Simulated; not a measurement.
# Au4Se8Na4, a composed functional: a self-consistent calculation at fixed positions

Program: an electronic-structure code (development build), plane waves with its own PAW datasets. The cell is a slab in vacuum. It was generated, and needn't be a real material.

## Input

Lengths are in Å, energies in eV and positions fractional. Keys for the starting density, mixing and convergence are left out.

```yaml
crystal:
  lattice:
    - [8.507717, 0.0, 0.0]
    - [0.000736, 6.821201, 0.0]
    - [0.0, 0.0, 19.705392]
  atoms:
    - { symbol: Au, position: [0.612302, 0.927142, 0.127308] }
    - { symbol: Au, position: [0.148929, 0.239942, 0.322136] }
    - { symbol: Au, position: [0.386717, 0.769357, 0.313216] }
    - { symbol: Au, position: [0.898526, 0.39011, 0.118246] }
    - { symbol: Se, position: [0.814059, 0.088655, 0.189934] }
    - { symbol: Se, position: [0.323858, 0.069551, 0.254185] }
    - { symbol: Se, position: [0.179178, 0.60154, 0.235421] }
    - { symbol: Se, position: [0.676716, 0.60334, 0.201388] }
    - { symbol: Na, position: [0.370619, 0.383458, 0.151236] }
    - { symbol: Na, position: [0.850275, 0.760391, 0.295894] }
    - { symbol: Na, position: [0.651603, 0.284752, 0.29417] }
    - { symbol: Na, position: [0.136358, 0.918652, 0.121193] }
    - { symbol: Se, position: [0.61425, 0.204244, 0.045782] }
    - { symbol: Se, position: [0.055286, 0.257245, 0.054593] }
    - { symbol: Se, position: [0.399246, 0.745679, 0.028239] }
    - { symbol: Se, position: [0.896275, 0.683191, 0.042172] }
kpoints:
  mp_grid: { grid: [2, 3, 1], shift: [0.5, 0.0, 0.0] }
magnetization:
  spin_polarized: false
scf:
  occupations: { method: fermi_dirac }
  lower_state_search: "off"
hamiltonian:
  pseudopotentials: { kind: paw }
  xc: { exchange: r2scan, correlation: pbe }
basis:
  ecutwfc: 500
```

## Result

- Free energy: -102418.6826 eV per cell, -6401.1677 eV per atom (its zero depends on the PAW datasets)
- Energy extrapolated to zero smearing: -102418.4610 eV per cell
- Valence electrons: 240
- k-points at the start of the run: 3
- Spin: not polarised

Electrons near each atom are the smooth valence density's integral over a sphere (radii in Å: Au 1.40, Se 1.40, Na 1.40). The spheres may overlap, only waves up to 11 Å⁻¹ are summed, and the values aren't ionic charges.

| Atom | Electrons |
|---|---|
| Au 1 | 17.78 |
| Au 2 | 17.79 |
| Au 3 | 17.77 |
| Au 4 | 18.19 |
| Se 5 | 15.10 |
| Se 6 | 15.18 |
| Se 7 | 14.89 |
| Se 8 | 14.98 |
| Na 9 | 8.20 |
| Na 10 | 8.24 |
| Na 11 | 8.19 |
| Na 12 | 8.23 |
| Se 13 | 14.77 |
| Se 14 | 15.52 |
| Se 15 | 14.65 |
| Se 16 | 14.78 |

Long-wave Fourier components of the smooth valence density, as the integral over the cell of the density times exp(-iG·r), in electrons:

| h k l | d, Å | Re | Im |
|---|---|---|---|
| 0 0 1 | 19.705 | 91.0 | -169 |
| 0 0 2 | 9.853 | -41.6 | -69.1 |
| 1 0 0 | 8.508 | -0.82 | 2.33 |
| 1 0 1 | 7.811 | 1.24 | 29.9 |
| 1 0 -1 | 7.811 | 9.10 | 25.0 |
| 0 1 0 | 6.821 | 4.49 | -1.48 |
| 0 0 3 | 6.569 | 20.7 | -9.78 |
| 0 1 1 | 6.446 | -3.65 | -6.20 |
| 0 1 -1 | 6.446 | 0.54 | 3.67 |
| 1 0 2 | 6.439 | 47.8 | 8.36 |
| 1 0 -2 | 6.439 | -31.4 | 24.3 |
| 0 1 2 | 5.608 | -10.1 | -1.76 |
| 0 1 -2 | 5.608 | 2.71 | -2.88 |
| 1 1 0 | 5.322 | -16.6 | -27.3 |

This state isn't known to be the ground state.
